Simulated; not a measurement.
# PtK2Br6, PBE: a self-consistent calculation at fixed positions

Program: an electronic-structure code (development build), plane waves with its own PAW datasets. The cell is strained, with displaced atoms. It was generated, and needn't be a real material.

## Input

Lengths are in Å, energies in eV and positions fractional. Keys for the starting density, mixing and convergence are left out.

```yaml
crystal:
  lattice:
    - [0.274453, 5.215275, 5.390978]
    - [5.285821, 0.215856, 5.449574]
    - [5.365425, 5.353475, 0.136253]
  atoms:
    - { symbol: Pt, position: [0.996271, 0.003966, 0.996445] }
    - { symbol: K, position: [0.252093, 0.250359, 0.25405] }
    - { symbol: K, position: [0.743218, 0.7508, 0.754231] }
    - { symbol: Br, position: [0.762054, 0.243064, 0.235926] }
    - { symbol: Br, position: [0.239496, 0.7619, 0.241505] }
    - { symbol: Br, position: [0.242591, 0.755424, 0.764474] }
    - { symbol: Br, position: [0.75963, 0.242008, 0.761435] }
    - { symbol: Br, position: [0.240622, 0.241645, 0.754521] }
    - { symbol: Br, position: [0.752656, 0.762057, 0.239989] }
kpoints:
  mp_grid: { grid: [3, 3, 3], shift: [0.0, 0.5, 0.0] }
magnetization:
  spin_polarized: false
scf:
  occupations: { method: fermi_dirac }
  lower_state_search: "off"
hamiltonian:
  pseudopotentials: { kind: paw }
  xc: pbe
basis:
  ecutwfc: 420
```

## Result

- Free energy: -32306.5211 eV per cell, -3589.6135 eV per atom (its zero depends on the PAW datasets)
- Energy extrapolated to zero smearing: -32306.5190 eV per cell
- Valence electrons: 78
- k-points at the start of the run: 14
- Spin: not polarised

Electrons near each atom are the smooth valence density's integral over a sphere (radii in Å: Pt 1.40, K 1.40, Br 1.40). The spheres may overlap, only waves up to 11 Å⁻¹ are summed, and the values aren't ionic charges.

| Atom | Electrons |
|---|---|
| Pt 1 | 16.93 |
| K 2 | 7.78 |
| K 3 | 7.78 |
| Br 4 | 6.08 |
| Br 5 | 6.06 |
| Br 6 | 6.08 |
| Br 7 | 6.11 |
| Br 8 | 6.03 |
| Br 9 | 6.02 |

Long-wave Fourier components of the smooth valence density, as its integral over the cell times exp(-iG·r), in electrons:

| h k l | d, Å | Re | Im |
|---|---|---|---|
| 1 1 1 | 6.290 | 18.3 | 0.30 |
| 0 0 1 | 6.080 | 17.9 | 0.33 |
| 0 1 0 | 5.947 | 17.4 | -0.38 |
| 1 0 0 | 5.860 | 16.9 | 0.34 |
| 1 1 0 | 5.349 | 11.4 | -0.49 |
| 0 1 1 | 5.177 | 11.2 | 0.18 |
| 1 0 1 | 5.167 | 11.2 | 1.15 |
| 1 2 1 | 3.789 | 16.6 | -0.59 |
| 1 1 2 | 3.788 | 16.6 | 0.73 |
| 2 1 1 | 3.740 | 16.5 | 0.11 |
| 0 1 -1 | 3.693 | 16.4 | -0.04 |
| 1 0 -1 | 3.654 | 16.4 | 0.66 |
| 1 -1 0 | 3.539 | 16.1 | 1.08 |
| 2 2 1 | 3.272 | 10.7 | 0.16 |

This state isn't known to be the ground state.
